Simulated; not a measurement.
# H4Br4, a composed functional: a self-consistent calculation at fixed positions

Program: an electronic-structure code (development build), plane waves with its own PAW datasets. The cell is a slab in vacuum. It was generated, and needn't be a real material.

## Input

Lengths are in Å, energies in eV and positions fractional. Keys for the starting density, mixing and convergence are left out.

```yaml
crystal:
  lattice:
    - [4.07668, 0.0, 0.0]
    - [1.944695, -6.867053, 0.0]
    - [0.0, 0.0, 23.5986172]
  atoms:
    - { symbol: H, position: [0.202822, 0.339378, 0.40862497] }
    - { symbol: H, position: [0.445238, 0.831275, 0.47337523] }
    - { symbol: H, position: [0.746147, 0.339562, 0.56904143] }
    - { symbol: H, position: [0.998572, 0.796996, 0.6398094] }
    - { symbol: Br, position: [0.559091, 0.620146, 0.3601906] }
    - { symbol: Br, position: [0.806219, 0.107607, 0.43491006] }
    - { symbol: Br, position: [0.10968, 0.567633, 0.52169141] }
    - { symbol: Br, position: [0.376956, 0.040288, 0.59449505] }
kpoints:
  mp_grid: { grid: [5, 3, 1], shift: [0.0, 0.5, 0.0] }
magnetization:
  spin_polarized: false
scf:
  occupations: { method: fermi_dirac, width: 0.012 }
  lower_state_search: "off"
hamiltonian:
  pseudopotentials: { kind: paw }
  xc:
    exchange: { pbe: { weight: 1.0, kappa: 1.258, mu: 0.1198 } }
    correlation: { pbe: { weight: 1.0, beta: 0.0633 } }
efield:
  axis: 3
  dipole_correction: true
basis:
  ecutwfc: 420
```

## Result

- Free energy: -10971.8310 eV per cell, -1371.4789 eV per atom (its zero depends on the PAW datasets)
- Energy extrapolated to zero smearing: -10971.8272 eV per cell
- Valence electrons: 32
- k-points at the start of the run: 8
- Spin: not polarised

Electrons near each atom are the smooth valence density's integral over a sphere (radii in Å: H 0.66, Br 1.40). The spheres may overlap, only waves up to 11 Å⁻¹ are summed, and the values aren't ionic charges.

| Atom | Electrons |
|---|---|
| H 1 | 0.32 |
| H 2 | 0.32 |
| H 3 | 0.33 |
| H 4 | 0.35 |
| Br 5 | 5.75 |
| Br 6 | 5.76 |
| Br 7 | 5.75 |
| Br 8 | 5.75 |

Long-wave Fourier components of the smooth valence density, as its integral over the cell times exp(-iG·r), in electrons:

| h k l | d, Å | Re | Im |
|---|---|---|---|
| 0 0 1 | 23.599 | -26.6 | -2.82 |
| 0 0 2 | 11.799 | 13.8 | 2.94 |
| 0 0 3 | 7.866 | -1.16 | -0.29 |
| 0 1 0 | 6.867 | 0.47 | 1.39 |
| 0 1 1 | 6.594 | 0.89 | 3.71 |
| 0 1 -1 | 6.594 | -2.26 | -4.43 |
| 0 1 2 | 5.935 | -0.60 | -6.20 |
| 0 1 -2 | 5.935 | 1.97 | 3.06 |
| 0 0 4 | 5.900 | -5.55 | -2.66 |
| 0 1 3 | 5.173 | -0.29 | 3.10 |
| 0 1 -3 | 5.173 | 1.70 | 1.07 |
| 0 0 5 | 4.720 | 5.60 | 3.40 |
| 0 1 4 | 4.475 | -0.03 | 4.20 |
| 0 1 -4 | 4.475 | -7.21 | -4.32 |

This state isn't known to be the ground state.
